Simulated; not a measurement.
# Zr4C2S2Ir4O4, a composed functional: a self-consistent calculation at fixed positions

Program: an electronic-structure code (development build), plane waves with its own PAW datasets. The cell is a stack of two films. It was generated, and needn't be a real material.

## Input

Lengths are in Å, energies in eV and positions fractional. Keys for the starting density, mixing and convergence are left out.

```yaml
crystal:
  lattice:
    - [3.245254, 0.000748, -0.005331]
    - [1.623274, 2.816666, -0.004174]
    - [-0.038428, -0.012557, 23.466516]
  atoms:
    - { symbol: Zr, position: [0.20007, 0.423715, 0.510133] }
    - { symbol: Zr, position: [0.545153, 0.731333, 0.239297] }
    - { symbol: Zr, position: [0.203815, 0.404171, 0.127686] }
    - { symbol: Zr, position: [0.499529, 0.797405, 0.404822] }
    - { symbol: C, position: [0.795604, 0.060311, 0.456442] }
    - { symbol: C, position: [0.828467, 0.077606, 0.185221] }
    - { symbol: S, position: [0.477664, 0.757782, 0.046597] }
    - { symbol: S, position: [0.131872, 0.453821, 0.320998] }
    - { symbol: Ir, position: [0.311918, 0.677347, 0.656302], spin: 1.0 }
    - { symbol: Ir, position: [0.679288, 0.038928, 0.758112], spin: -1.0 }
    - { symbol: Ir, position: [0.956176, 0.370935, 0.847745], spin: 1.0 }
    - { symbol: Ir, position: [0.331085, 0.66214, 0.956278], spin: -1.0 }
    - { symbol: O, position: [0.64859, 0.019451, 0.60817] }
    - { symbol: O, position: [0.001453, 0.420841, 0.703151] }
    - { symbol: O, position: [0.329534, 0.741031, 0.806303] }
    - { symbol: O, position: [0.641317, 0.105806, 0.90854] }
kpoints:
  mp_grid: { grid: [6, 6, 1], shift: [0.0, 0.5, 0.5] }
magnetization:
  spin_polarized: true
scf:
  occupations: { method: fermi_dirac }
hamiltonian:
  pseudopotentials: { kind: paw }
  xc: { exchange: { slater: 0.16, b88: 0.84 }, correlation: pbesol }
basis:
  ecutwfc: 420
```

## Result

- Free energy: -68977.5361 eV per cell, -4311.0960 eV per atom (its zero depends on the PAW datasets)
- Energy extrapolated to zero smearing: -68977.3336 eV per cell
- Valence electrons: 160
- k-points at the start of the run: 18
- Spin: collinear, with every site's spin moment under 0.01 μB

Electrons near each atom are the smooth valence density's integral over a sphere (radii in Å: Zr 1.40, C 1.06, S 1.32, Ir 1.40, O 0.95). The spheres may overlap, only waves up to 11 Å⁻¹ are summed, and the values aren't ionic charges.

| Atom | Electrons |
|---|---|
| Zr 1 | 10.32 |
| Zr 2 | 10.38 |
| Zr 3 | 10.31 |
| Zr 4 | 10.51 |
| C 5 | 4.11 |
| C 6 | 3.96 |
| S 7 | 5.57 |
| S 8 | 5.56 |
| Ir 9 | 16.04 |
| Ir 10 | 16.04 |
| Ir 11 | 16.13 |
| Ir 12 | 16.02 |
| O 13 | 5.55 |
| O 14 | 5.70 |
| O 15 | 5.74 |
| O 16 | 5.65 |

Long-wave Fourier components of the smooth valence density, as its integral over the cell times exp(-iG·r), in electrons:

| h k l | d, Å | Re | Im |
|---|---|---|---|
| 0 0 1 | 23.466 | 6.42 | 29.4 |
| 0 0 2 | 11.733 | -14.1 | 7.38 |
| 0 0 3 | 7.822 | -5.91 | -1.85 |
| 0 0 4 | 5.867 | -2.11 | 17.6 |
| 0 0 5 | 4.693 | 1.35 | -4.54 |
| 0 0 6 | 3.911 | 3.76 | 13.7 |
| 0 0 7 | 3.352 | -10.4 | 15.5 |
| 0 0 8 | 2.933 | 8.67 | -0.76 |
| 0 1 0 | 2.816 | -9.21 | 11.1 |
| 1 1 0 | 2.812 | 1.04 | 4.59 |
| 1 0 0 | 2.811 | -12.5 | -9.54 |
| 0 1 -1 | 2.797 | -8.69 | -3.53 |
| 0 1 1 | 2.796 | -1.43 | 0.46 |
| 1 1 -1 | 2.794 | 15.7 | -12.7 |

This state isn't known to be the ground state.
